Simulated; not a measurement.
# Yb2B4C4, PBE: a self-consistent calculation at fixed positions

Program: an electronic-structure code (development build), plane waves with its own PAW datasets. The cell is a known structure type with other elements put in, at an estimated volume. It was generated, and needn't be a real material.

## Input

Lengths are in Å, energies in eV and positions fractional. Keys for the starting density, mixing and convergence are left out.

```yaml
crystal:
  lattice:
    - [5.268491, 0.0, 0.0]
    - [0.0, 5.268491, 0.0]
    - [0.0, 0.0, 3.507135]
  atoms:
    - { symbol: Yb, position: [0.0, 0.0, 0.0] }
    - { symbol: Yb, position: [0.5, 0.5, 0.0] }
    - { symbol: B, position: [0.3633, 0.8633, 0.5] }
    - { symbol: B, position: [0.1367, 0.3633, 0.5] }
    - { symbol: B, position: [0.6367, 0.1367, 0.5] }
    - { symbol: B, position: [0.8633, 0.6367, 0.5] }
    - { symbol: C, position: [0.1636, 0.6636, 0.5] }
    - { symbol: C, position: [0.3364, 0.1636, 0.5] }
    - { symbol: C, position: [0.8364, 0.3364, 0.5] }
    - { symbol: C, position: [0.6636, 0.8364, 0.5] }
kpoints:
  mp_grid: { grid: [4, 4, 5], shift: [0.0, 0.0, 0.0] }
magnetization:
  spin_polarized: false
scf:
  occupations: { method: tetrahedron }
  lower_state_search: "off"
hamiltonian:
  pseudopotentials: { kind: paw }
  xc: pbe
basis:
  ecutwfc: 420
```

## Result

- Free energy: -29221.0931 eV per cell, -2922.1093 eV per atom (its zero depends on the PAW datasets)
- Valence electrons: 76
- k-points at the start of the run: 18
- Spin: not polarised

Electrons near each atom are the smooth valence density's integral over a sphere (radii in Å: Yb 1.40, B 1.15, C 1.06). The spheres may overlap, only waves up to 11 Å⁻¹ are summed, and the values aren't ionic charges.

| Atom | Electrons |
|---|---|
| Yb 1 | 22.22 |
| Yb 2 | 22.22 |
| B 3 | 3.95 |
| B 4 | 3.95 |
| B 5 | 3.95 |
| B 6 | 3.95 |
| C 7 | 4.40 |
| C 8 | 4.40 |
| C 9 | 4.40 |
| C 10 | 4.40 |

Long-wave Fourier components of the smooth valence density, as its integral over the cell times exp(-iG·r), in electrons:

| h k l | d, Å | Re | Im |
|---|---|---|---|
| 1 1 0 | 3.725 | 30.6 | 0.00 |
| 1 -1 0 | 3.725 | 30.6 | 0.00 |
| 0 0 1 | 3.507 | 17.8 | 0.00 |
| 0 2 0 | 2.634 | 25.4 | 0.00 |
| 2 0 0 | 2.634 | 25.4 | 0.00 |
| 1 1 1 | 2.554 | 33.5 | 0.00 |
| 1 1 -1 | 2.554 | 33.5 | 0.00 |
| 1 -1 1 | 2.554 | 33.5 | 0.00 |
| 1 -1 -1 | 2.554 | 33.5 | 0.00 |
| 1 2 0 | 2.356 | -2.82 | 0.00 |
| 1 -2 0 | 2.356 | 2.82 | 0.00 |
| 2 1 0 | 2.356 | 2.82 | 0.00 |
| 2 -1 0 | 2.356 | -2.82 | 0.00 |
| 0 2 1 | 2.106 | 28.3 | 0.00 |

This state isn't known to be the ground state.
